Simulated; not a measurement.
# Sb4Cu2Pr2, PBE: a self-consistent calculation at fixed positions

Program: an electronic-structure code (development build), plane waves with its own PAW datasets. The cell matches entry 1526710 of the Crystallography Open Database, at 0.982 times its volume per atom.

## Input

Lengths are in Å, energies in eV and positions fractional. Keys for the starting density, mixing and convergence are left out.

```yaml
crystal:
  lattice:
    - [4.27886843, 0.0, 0.0]
    - [0.0, 4.27886843, 0.0]
    - [0.0, 0.0, 10.10089621]
  atoms:
    - { symbol: Sb, position: [0.25, 0.25, 0.6565], spin: 0.0 }
    - { symbol: Sb, position: [0.75, 0.75, 0.3435], spin: 0.0 }
    - { symbol: Cu, position: [0.75, 0.25, 0.0], spin: 1.0 }
    - { symbol: Cu, position: [0.25, 0.75, 0.0], spin: -1.0 }
    - { symbol: Pr, position: [0.25, 0.25, 0.2503], spin: 2.0 }
    - { symbol: Pr, position: [0.75, 0.75, 0.7497], spin: -2.0 }
    - { symbol: Sb, position: [0.75, 0.25, 0.5], spin: 0.0 }
    - { symbol: Sb, position: [0.25, 0.75, 0.5], spin: 0.0 }
kpoints:
  mp_grid: { grid: [4, 4, 2], shift: [0.0, 0.0, 0.0] }
magnetization:
  spin_polarized: true
scf:
  occupations: { method: fermi_dirac }
hamiltonian:
  pseudopotentials: { kind: paw }
  xc: pbe
basis:
  ecutwfc: 420
```

## Result

- Free energy: -53050.7067 eV per cell, -6631.3383 eV per atom (its zero depends on the PAW datasets)
- Energy extrapolated to zero smearing: -53050.4641 eV per cell
- Valence electrons: 124
- k-points at the start of the run: 20 (the crystal's symmetry wasn't imposed)
- Spin: collinear
- Total spin moment of the cell: about 0.0 μB

Electrons near each atom are the smooth valence density's integral over a sphere (radii in Å: Sb 1.40, Cu 1.40, Pr 1.40). The spheres may overlap, only waves up to 11 Å⁻¹ are summed, and the values aren't ionic charges. The spin moments are the program's own, from other spheres that don't overlap.

| Atom | Electrons | Spin moment, μB |
|---|---|---|
| Sb 1 | 13.56 | 0.02 |
| Sb 2 | 13.56 | -0.02 |
| Cu 3 | 18.12 | 0.00 |
| Cu 4 | 18.12 | 0.00 |
| Pr 5 | 10.52 | 2.13 |
| Pr 6 | 10.52 | -2.13 |
| Sb 7 | 13.64 | 0.00 |
| Sb 8 | 13.64 | 0.00 |

Long-wave Fourier components of the smooth valence density, as its integral over the cell times exp(-iG·r), in electrons:

| h k l | d, Å | Re | Im |
|---|---|---|---|
| 0 0 1 | 10.101 | -7.02 | 0.00 |
| 0 0 2 | 5.050 | 30.5 | 0.00 |
| 0 1 1 | 3.940 | 2.53 | 0.00 |
| 0 1 -1 | 3.940 | -2.53 | 0.00 |
| 1 0 1 | 3.940 | 2.54 | 0.00 |
| 1 0 -1 | 3.940 | -2.54 | 0.00 |
| 0 0 3 | 3.367 | 30.6 | 0.00 |
| 0 1 2 | 3.265 | -17.2 | 0.00 |
| 0 1 -2 | 3.265 | 17.2 | 0.00 |
| 1 0 2 | 3.265 | -17.2 | 0.00 |
| 1 0 -2 | 3.265 | 17.2 | 0.00 |
| 1 1 0 | 3.026 | 17.8 | 0.00 |
| 1 -1 0 | 3.026 | -17.8 | 0.00 |
| 1 1 1 | 2.898 | 21.0 | 0.00 |

This state isn't known to be the ground state. An open f shell has many self-consistent states, and a run often ends in a higher one.
